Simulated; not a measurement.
# Os2W2O8, a composed functional +U: a self-consistent calculation at fixed positions

Program: an electronic-structure code (development build), plane waves with its own PAW datasets. The cell is a known structure type with other elements put in, at an estimated volume. It was generated, and needn't be a real material.

## Input

Lengths are in Å, energies in eV and positions fractional. Keys for the starting density, mixing and convergence are left out.

```yaml
crystal:
  lattice:
    - [4.80511793, 0.0, 0.0]
    - [0.0, 5.79357044, 0.0]
    - [0.0, 0.0, 5.03064335]
  atoms:
    - { symbol: Os, position: [0.5, 0.6744, 0.25] }
    - { symbol: Os, position: [0.5, 0.3256, 0.75] }
    - { symbol: W, position: [0.0, 0.1799, 0.25] }
    - { symbol: W, position: [0.0, 0.8201, 0.75] }
    - { symbol: O, position: [0.2159, 0.105, 0.566] }
    - { symbol: O, position: [0.7841, 0.105, 0.934] }
    - { symbol: O, position: [0.7841, 0.895, 0.434] }
    - { symbol: O, position: [0.2159, 0.895, 0.066] }
    - { symbol: O, position: [0.2538, 0.3744, 0.1096] }
    - { symbol: O, position: [0.7462, 0.3744, 0.3904] }
    - { symbol: O, position: [0.7462, 0.6256, 0.8904] }
    - { symbol: O, position: [0.2538, 0.6256, 0.6096] }
kpoints:
  mp_grid: { grid: [4, 3, 4], shift: [0.5, 0.5, 0.0] }
magnetization:
  spin_polarized: false
scf:
  occupations: { method: methfessel_paxton, width: 0.0826 }
  lower_state_search: "off"
hamiltonian:
  pseudopotentials: { kind: paw }
  xc: { exchange: { rpw86: 0.73, pbe: 0.27 }, correlation: lda }
  hubbard: { projectors: atomic, sites: [{ species: W, l: d, u_eff: 3.68 }] }
basis:
  ecutwfc: 420
```

## Result

- Free energy: -48728.7907 eV per cell, -4060.7326 eV per atom (its zero depends on the PAW datasets)
- Energy extrapolated to zero smearing: -48728.7924 eV per cell
- Valence electrons: 108
- k-points at the start of the run: 16
- Spin: not polarised

Electrons near each atom are the smooth valence density's integral over a sphere (radii in Å: Os 1.40, W 1.40, O 0.95). The spheres may overlap, only waves up to 11 Å⁻¹ are summed, and the values aren't ionic charges.

| Atom | Electrons |
|---|---|
| Os 1 | 14.69 |
| Os 2 | 14.69 |
| W 3 | 13.45 |
| W 4 | 13.45 |
| O 5 | 5.81 |
| O 6 | 5.81 |
| O 7 | 5.81 |
| O 8 | 5.81 |
| O 9 | 5.82 |
| O 10 | 5.82 |
| O 11 | 5.82 |
| O 12 | 5.82 |

Eigenvalues of the Hubbard occupation matrices (for one spin):

- W 3 5d: 0.53 0.54 0.58 0.62 0.62
- W 4 5d: 0.53 0.54 0.58 0.62 0.62

Long-wave Fourier components of the smooth valence density, as its integral over the cell times exp(-iG·r), in electrons:

| h k l | d, Å | Re | Im |
|---|---|---|---|
| 0 1 0 | 5.794 | -0.65 | 0.00 |
| 1 0 0 | 4.805 | -0.26 | 0.00 |
| 0 1 1 | 3.799 | -0.65 | 0.00 |
| 0 1 -1 | 3.799 | 0.65 | 0.00 |
| 1 1 0 | 3.699 | 20.8 | 0.00 |
| 1 -1 0 | 3.699 | 20.8 | 0.00 |
| 1 1 1 | 2.980 | -27.6 | 0.00 |
| 1 1 -1 | 2.980 | 27.7 | 0.00 |
| 1 -1 1 | 2.980 | 27.6 | 0.00 |
| 1 -1 -1 | 2.980 | -27.7 | 0.00 |
| 0 2 0 | 2.897 | -14.8 | 0.00 |
| 0 0 2 | 2.515 | -12.8 | 0.00 |
| 0 2 1 | 2.510 | -4.87 | 0.00 |
| 0 2 -1 | 2.510 | 4.87 | 0.00 |

This state isn't known to be the ground state.
